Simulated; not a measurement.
# Tl6Y2, a composed functional: a self-consistent calculation at fixed positions

Program: an electronic-structure code (development build), plane waves with its own PAW datasets. The cell is disordered. It was generated, and needn't be a real material.

## Input

Lengths are in Å, energies in eV and positions fractional. Keys for the starting density, mixing and convergence are left out.

```yaml
crystal:
  lattice:
    - [6.196782, -0.170801, 0.4257]
    - [1.411721, 6.267544, -0.317551]
    - [0.55712, 0.264557, 5.350717]
  atoms:
    - { symbol: Tl, position: [0.770561, 0.321714, 0.862376] }
    - { symbol: Tl, position: [0.275316, 0.732532, 0.318555] }
    - { symbol: Tl, position: [0.516763, 0.328905, 0.353641] }
    - { symbol: Tl, position: [0.845817, 0.981283, 0.408885] }
    - { symbol: Tl, position: [0.577093, 0.967299, 0.039768] }
    - { symbol: Tl, position: [0.585843, 0.691866, 0.640065] }
    - { symbol: "Y", position: [0.255078, 0.368642, 0.902293] }
    - { symbol: "Y", position: [0.092847, 0.898089, 0.856855] }
kpoints:
  mp_grid: { grid: [3, 3, 4], shift: [0.5, 0.5, 0.0] }
magnetization:
  spin_polarized: false
scf:
  occupations: { method: fermi_dirac }
  lower_state_search: "off"
hamiltonian:
  pseudopotentials: { kind: paw }
  xc: { exchange: r2scan, correlation: pbe }
basis:
  ecutwfc: 500
```

## Result

- Free energy: -76455.9185 eV per cell, -9556.9898 eV per atom (its zero depends on the PAW datasets)
- Energy extrapolated to zero smearing: -76455.8449 eV per cell
- Valence electrons: 100
- k-points at the start of the run: 19
- Spin: not polarised

Electrons near each atom are the smooth valence density's integral over a sphere (radii in Å: Tl 1.40, Y 1.40). The spheres may overlap, only waves up to 11 Å⁻¹ are summed, and the values aren't ionic charges.

| Atom | Electrons |
|---|---|
| Tl 1 | 11.53 |
| Tl 2 | 11.58 |
| Tl 3 | 11.56 |
| Tl 4 | 11.54 |
| Tl 5 | 11.58 |
| Tl 6 | 11.53 |
| Y 7 | 8.88 |
| Y 8 | 8.96 |

Long-wave Fourier components of the smooth valence density, as its integral over the cell times exp(-iG·r), in electrons:

| h k l | d, Å | Re | Im |
|---|---|---|---|
| 0 1 0 | 6.316 | 7.69 | 3.99 |
| 1 0 0 | 6.014 | -16.9 | 7.25 |
| 0 0 1 | 5.308 | 2.76 | 1.28 |
| 1 1 0 | 4.832 | 19.5 | 9.93 |
| 1 0 1 | 4.362 | -2.65 | 2.81 |
| 0 1 -1 | 4.085 | 0.88 | -3.71 |
| 0 1 1 | 4.042 | 5.46 | -16.7 |
| 1 -1 0 | 3.997 | -0.15 | 7.19 |
| 1 1 1 | 3.824 | 5.22 | -6.87 |
| 1 0 -1 | 3.683 | 8.11 | -10.3 |
| 1 -1 1 | 3.393 | -11.9 | 4.82 |
| 1 1 -1 | 3.366 | -26.3 | 2.74 |
| 0 2 0 | 3.158 | -6.24 | 20.7 |
| 1 2 0 | 3.041 | 8.38 | 9.21 |

This state isn't known to be the ground state.
